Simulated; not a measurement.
# YbB2, PBE0: a self-consistent calculation at fixed positions

Program: an electronic-structure code (development build), plane waves with its own PAW datasets. The cell is strained, with displaced atoms. It was generated, and needn't be a real material.

## Input

Lengths are in Å, energies in eV and positions fractional. Keys for the starting density, mixing and convergence are left out.

```yaml
crystal:
  lattice:
    - [1.76786, 2.95729, -0.125556]
    - [-1.542839, 2.827374, -0.089575]
    - [-0.041307, -0.142594, 3.64901]
  atoms:
    - { symbol: Yb, position: [0.029475, 0.997686, 0.956442] }
    - { symbol: B, position: [0.346392, 0.349245, 0.500589] }
    - { symbol: B, position: [0.663261, 0.644546, 0.522669] }
kpoints:
  mp_grid: { grid: [4, 4, 3], shift: [0, 0, 0] }
magnetization:
  spin_polarized: false
scf:
  occupations: { method: fermi_dirac }
hamiltonian:
  pseudopotentials: { kind: paw }
  xc: pbe0
basis:
  ecutwfc: 420
```

## Result

The hybrid ran on the mesh above. Its free energy and density were then corrected to a 6×6×5 mesh, by adding the change that a PBE run showed between the two meshes.

- Free energy: -14103.5329 eV per cell, -4701.1776 eV per atom (its zero depends on the PAW datasets)
- Valence electrons: 30
- k-points at the start of the run: 26
- Spin: not polarised

Electrons near each atom are the smooth valence density's integral over a sphere (radii in Å: Yb 1.40, B 1.15). The spheres may overlap, only waves up to 11 Å⁻¹ are summed, and the values aren't ionic charges.

| Atom | Electrons |
|---|---|
| Yb 1 | 22.47 |
| B 2 | 2.97 |
| B 3 | 2.99 |

Long-wave Fourier components of the smooth valence density, as its integral over the cell times exp(-iG·r), in electrons:

| h k l | d, Å | Re | Im |
|---|---|---|---|
| 0 0 1 | 3.641 | 14.0 | 5.26 |
| 1 0 0 | 2.965 | 14.6 | -2.98 |
| 1 1 0 | 2.880 | 15.0 | -2.74 |
| 0 1 0 | 2.775 | 14.2 | 0.20 |
| 1 0 -1 | 2.363 | 13.6 | -6.11 |
| 1 1 -1 | 2.346 | 13.0 | -5.91 |
| 1 0 1 | 2.240 | 14.0 | 1.08 |
| 0 1 -1 | 2.230 | 13.8 | -3.28 |
| 0 1 1 | 2.185 | 13.2 | 3.62 |
| 1 1 1 | 2.180 | 13.5 | 1.26 |
| 0 0 2 | 1.820 | 9.63 | 5.39 |
| 2 1 0 | 1.718 | 9.51 | -3.47 |
| 1 -1 0 | 1.651 | 9.41 | -1.87 |
| 1 2 0 | 1.607 | 8.90 | -1.39 |

This state isn't known to be the ground state.
